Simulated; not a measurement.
# Sn2Cd2S8Li4, a composed functional: a self-consistent calculation at fixed positions

Program: an electronic-structure code (development build), plane waves with its own PAW datasets. The cell is strained, with displaced atoms. It was generated, and needn't be a real material.

## Input

Lengths are in Å, energies in eV and positions fractional. Keys for the starting density, mixing and convergence are left out.

```yaml
crystal:
  lattice:
    - [7.908748, 0.04495, -0.06119]
    - [0.039372, 6.832684, 0.080413]
    - [-0.049908, 0.074877, 6.497884]
  atoms:
    - { symbol: Sn, position: [0.490677, 0.137889, 0.806914] }
    - { symbol: Sn, position: [0.025297, 0.83643, 0.308576] }
    - { symbol: Cd, position: [0.513548, 0.823078, 0.285111] }
    - { symbol: Cd, position: [0.973135, 0.140643, 0.808771] }
    - { symbol: S, position: [0.510014, 0.186258, 0.162094] }
    - { symbol: S, position: [0.015796, 0.824485, 0.681744] }
    - { symbol: S, position: [0.521803, 0.856635, 0.706208] }
    - { symbol: S, position: [0.988347, 0.143026, 0.218234] }
    - { symbol: S, position: [0.272762, 0.315269, 0.67905] }
    - { symbol: S, position: [0.260074, 0.65914, 0.182926] }
    - { symbol: S, position: [0.74478, 0.348874, 0.672851] }
    - { symbol: S, position: [0.784109, 0.650893, 0.179895] }
    - { symbol: Li, position: [0.254488, 0.336001, 0.289094] }
    - { symbol: Li, position: [0.253199, 0.683974, 0.798457] }
    - { symbol: Li, position: [0.738997, 0.327406, 0.306261] }
    - { symbol: Li, position: [0.747514, 0.649921, 0.775945] }
kpoints:
  mp_grid: { grid: [3, 3, 3], shift: [0.0, 0.5, 0.5] }
magnetization:
  spin_polarized: false
scf:
  occupations: { method: fermi_dirac }
  lower_state_search: "off"
hamiltonian:
  pseudopotentials: { kind: paw }
  xc: { exchange: rpw86, correlation: pbe }
basis:
  ecutwfc: 420
```

## Result

- Free energy: -36916.9146 eV per cell, -2307.3072 eV per atom (its zero depends on the PAW datasets)
- Energy extrapolated to zero smearing: -36916.9146 eV per cell
- Valence electrons: 128
- k-points at the start of the run: 14
- Spin: not polarised

Electrons near each atom are the smooth valence density's integral over a sphere (radii in Å: Sn 1.40, Cd 1.40, S 1.32, Li 1.40). The spheres may overlap, only waves up to 11 Å⁻¹ are summed, and the values aren't ionic charges.

| Atom | Electrons |
|---|---|
| Sn 1 | 12.80 |
| Sn 2 | 12.55 |
| Cd 3 | 18.75 |
| Cd 4 | 18.80 |
| S 5 | 5.45 |
| S 6 | 5.48 |
| S 7 | 5.69 |
| S 8 | 5.52 |
| S 9 | 5.45 |
| S 10 | 5.46 |
| S 11 | 5.40 |
| S 12 | 5.35 |
| Li 13 | 2.86 |
| Li 14 | 2.88 |
| Li 15 | 3.06 |
| Li 16 | 3.04 |

Long-wave Fourier components of the smooth valence density, as the integral over the cell of the density times exp(-iG·r), in electrons:

| h k l | d, Å | Re | Im |
|---|---|---|---|
| 1 0 0 | 7.908 | -0.80 | 2.92 |
| 0 1 0 | 6.831 | 28.6 | 2.69 |
| 0 0 1 | 6.496 | 1.96 | -0.52 |
| 1 1 0 | 5.199 | 4.45 | -7.54 |
| 1 -1 0 | 5.140 | -0.42 | 8.08 |
| 1 0 -1 | 5.058 | 2.60 | -9.00 |
| 1 0 1 | 4.981 | -1.57 | 10.3 |
| 0 1 1 | 4.763 | 37.5 | -6.09 |
| 0 1 -1 | 4.653 | -32.1 | -15.6 |
| 1 -1 -1 | 4.086 | -2.04 | -1.16 |
| 1 1 1 | 4.074 | -1.14 | 4.51 |
| 1 1 -1 | 4.044 | 2.93 | -4.38 |
| 1 -1 1 | 3.977 | 1.28 | 5.69 |
| 2 0 0 | 3.954 | 40.6 | 1.71 |

This state isn't known to be the ground state.
